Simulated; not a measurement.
# Ni4C4O12, PBE +U: a self-consistent calculation at fixed positions

Program: an electronic-structure code (development build), plane waves with its own PAW datasets. The cell is a known structure type with other elements put in, at an estimated volume. It was generated, and needn't be a real material.

## Input

Lengths are in Å, energies in eV and positions fractional. Keys for the starting density, mixing and convergence are left out.

```yaml
crystal:
  lattice:
    - [5.54642342, -2.43471891, 3.73531448]
    - [1.79217876, -1.64799164, -3.73531448]
    - [-1.96206589, -5.73070219, -3.73531448]
  atoms:
    - { symbol: Ni, position: [0.0, 0.0, 0.0] }
    - { symbol: Ni, position: [0.5, 0.0, 0.5] }
    - { symbol: Ni, position: [0.0, 0.0, 0.5] }
    - { symbol: Ni, position: [0.5, 0.0, 0.0] }
    - { symbol: C, position: [0.25, 0.5, 0.5] }
    - { symbol: C, position: [0.75, 0.5, 0.0] }
    - { symbol: C, position: [0.25, 0.5, 0.0] }
    - { symbol: C, position: [0.75, 0.5, 0.5] }
    - { symbol: O, position: [0.0, 0.5, 0.25] }
    - { symbol: O, position: [0.5, 0.5, 0.75] }
    - { symbol: O, position: [0.0, 0.0, 0.25] }
    - { symbol: O, position: [0.5, 0.0, 0.75] }
    - { symbol: O, position: [0.25, 0.0, 0.5] }
    - { symbol: O, position: [0.75, 0.0, 0.0] }
    - { symbol: O, position: [0.0, 0.5, 0.75] }
    - { symbol: O, position: [0.5, 0.5, 0.25] }
    - { symbol: O, position: [0.0, 0.0, 0.75] }
    - { symbol: O, position: [0.5, 0.0, 0.25] }
    - { symbol: O, position: [0.25, 0.0, 0.0] }
    - { symbol: O, position: [0.75, 0.0, 0.5] }
kpoints:
  mp_grid: { grid: [3, 5, 4], shift: [0.0, 0.0, 0.0] }
magnetization:
  spin_polarized: true
scf:
  occupations: { method: tetrahedron }
hamiltonian:
  pseudopotentials: { kind: paw }
  xc: pbe
  hubbard:
    projectors: all-electron-ortho-atomic
    sites: [{ species: Ni, l: d, u: 7.27, j: 0.67 }]
basis:
  ecutwfc: 420
```

## Result

- Free energy: -31099.4906 eV per cell, -1554.9745 eV per atom (its zero depends on the PAW datasets)
- Valence electrons: 160
- k-points at the start of the run: 31
- Spin: collinear
- Total spin moment of the cell: about 0.0 μB

Electrons near each atom are the smooth valence density's integral over a sphere (radii in Å: Ni 1.38, C 1.06, O 0.95). The spheres may overlap, only waves up to 11 Å⁻¹ are summed, and the values aren't ionic charges. The spin moments are the program's own, from other spheres that don't overlap.

| Atom | Electrons | Spin moment, μB |
|---|---|---|
| Ni 1 | 20.17 | 1.11 |
| Ni 2 | 20.17 | 1.11 |
| Ni 3 | 20.17 | 1.11 |
| Ni 4 | 20.17 | 1.11 |
| C 5 | 2.88 | 0.31 |
| C 6 | 2.88 | 0.31 |
| C 7 | 2.88 | 0.31 |
| C 8 | 2.88 | 0.31 |
| O 9 | 5.62 | -0.48 |
| O 10 | 5.62 | -0.48 |
| O 11 | 5.62 | -0.47 |
| O 12 | 5.62 | -0.47 |
| O 13 | 5.62 | -0.47 |
| O 14 | 5.62 | -0.47 |
| O 15 | 5.62 | -0.48 |
| O 16 | 5.62 | -0.48 |
| O 17 | 5.62 | -0.47 |
| O 18 | 5.62 | -0.47 |
| O 19 | 5.62 | -0.47 |
| O 20 | 5.62 | -0.47 |

Long-wave Fourier components of the smooth valence density, as the integral over the cell of the density times exp(-iG·r), in electrons:

| h k l | d, Å | Re | Im |
|---|---|---|---|
| 2 0 0 | 3.420 | 66.1 | 0.00 |
| 0 1 0 | 3.420 | 66.1 | 0.00 |
| 0 1 2 | 3.420 | 66.1 | 0.00 |
| 0 0 2 | 2.666 | 41.2 | 0.00 |
| 2 1 0 | 2.666 | 41.2 | 0.00 |
| 2 -1 -2 | 2.666 | 41.2 | 0.00 |
| 2 0 -2 | 2.456 | -2.47 | 0.00 |
| 2 1 2 | 2.229 | 36.4 | 0.00 |
| 2 -1 0 | 2.229 | 36.4 | 0.00 |
| 0 2 2 | 2.229 | 36.4 | 0.00 |
| 2 0 2 | 1.868 | 3.61 | 0.00 |
| 2 2 2 | 1.868 | 3.60 | 0.00 |
| 2 -2 -2 | 1.868 | 3.60 | 0.00 |

This state isn't known to be the ground state.
